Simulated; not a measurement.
# Sr2CuO3, r2SCAN +U: a self-consistent calculation at fixed positions

Program: an electronic-structure code (development build), plane waves with its own PAW datasets. The cell is strained, with displaced atoms. It was generated, and needn't be a real material.

## Input

Lengths are in Å, energies in eV and positions fractional. Keys for the starting density, mixing and convergence are left out.

```yaml
crystal:
  lattice:
    - [0.000137, 0.003081, 3.524163]
    - [-0.003633, -3.873192, -0.003458]
    - [6.371058, 1.940947, -1.760103]
  atoms:
    - { symbol: Sr, position: [0.363989, 0.850197, 0.701398], spin: 0.0 }
    - { symbol: Sr, position: [0.655304, 0.157412, 0.300742], spin: 0.0 }
    - { symbol: Cu, position: [0.987989, 0.512168, 0.999901], spin: 1.0 }
    - { symbol: O, position: [0.161922, 0.658924, 0.309256], spin: 0.0 }
    - { symbol: O, position: [0.818902, 0.332451, 0.68712], spin: 0.0 }
    - { symbol: O, position: [0.997929, 0.0055, 0.002551], spin: 0.0 }
kpoints:
  mp_grid: { grid: [5, 5, 3], shift: [0.0, 0.0, 0.0] }
magnetization:
  spin_polarized: true
scf:
  occupations: { method: fermi_dirac }
hamiltonian:
  pseudopotentials: { kind: paw }
  xc: r2scan
  hubbard:
    projectors: all-electron-ortho-atomic
    sites: [{ species: Cu, l: d, u_eff: 6.68 }]
basis:
  ecutwfc: 500
```

## Result

- Free energy: -15451.9386 eV per cell, -2575.3231 eV per atom (its zero depends on the PAW datasets)
- Energy extrapolated to zero smearing: -15451.9379 eV per cell
- Valence electrons: 57
- k-points at the start of the run: 38
- Spin: collinear
- Total spin moment of the cell: about 1.0 μB

Electrons near each atom are the smooth valence density's integral over a sphere (radii in Å: Sr 1.40, Cu 1.40, O 0.95). The spheres may overlap, only waves up to 11 Å⁻¹ are summed, and the values aren't ionic charges. The spin moments are the program's own, from other spheres that don't overlap.

| Atom | Electrons | Spin moment, μB |
|---|---|---|
| Sr 1 | 8.14 | 0.00 |
| Sr 2 | 8.14 | 0.00 |
| Cu 3 | 19.04 | 0.68 |
| O 4 | 5.68 | 0.09 |
| O 5 | 5.68 | 0.09 |
| O 6 | 5.73 | 0.13 |

Eigenvalues of the Hubbard occupation matrices (spin up; spin down):

- Cu 3 3d: 0.98 0.99 1.00 1.00 1.00; 0.37 0.98 1.00 1.00 1.00

Long-wave Fourier components of the smooth valence density, as its integral over the cell times exp(-iG·r), in electrons:

| h k l | d, Å | Re | Im |
|---|---|---|---|
| 0 0 1 | 6.369 | 14.1 | -0.10 |
| 0 1 -1 | 3.708 | -9.51 | 0.90 |
| 0 1 0 | 3.704 | -9.13 | 0.71 |
| 1 0 0 | 3.397 | 18.2 | 1.89 |
| 1 0 -1 | 3.397 | 20.3 | 1.92 |
| 0 0 2 | 3.185 | 4.43 | -0.18 |
| 0 1 -2 | 2.864 | -9.33 | 1.21 |
| 0 1 1 | 2.859 | -9.28 | 1.44 |
| 1 0 1 | 2.712 | 17.2 | -0.08 |
| 1 0 -2 | 2.712 | 17.7 | 0.54 |
| 1 -1 0 | 2.609 | -25.2 | -1.85 |
| 1 1 -1 | 2.604 | -25.2 | -0.03 |
| 1 -1 1 | 2.415 | -3.90 | -1.78 |
| 1 -1 -1 | 2.413 | -4.01 | -1.72 |

This state isn't known to be the ground state.
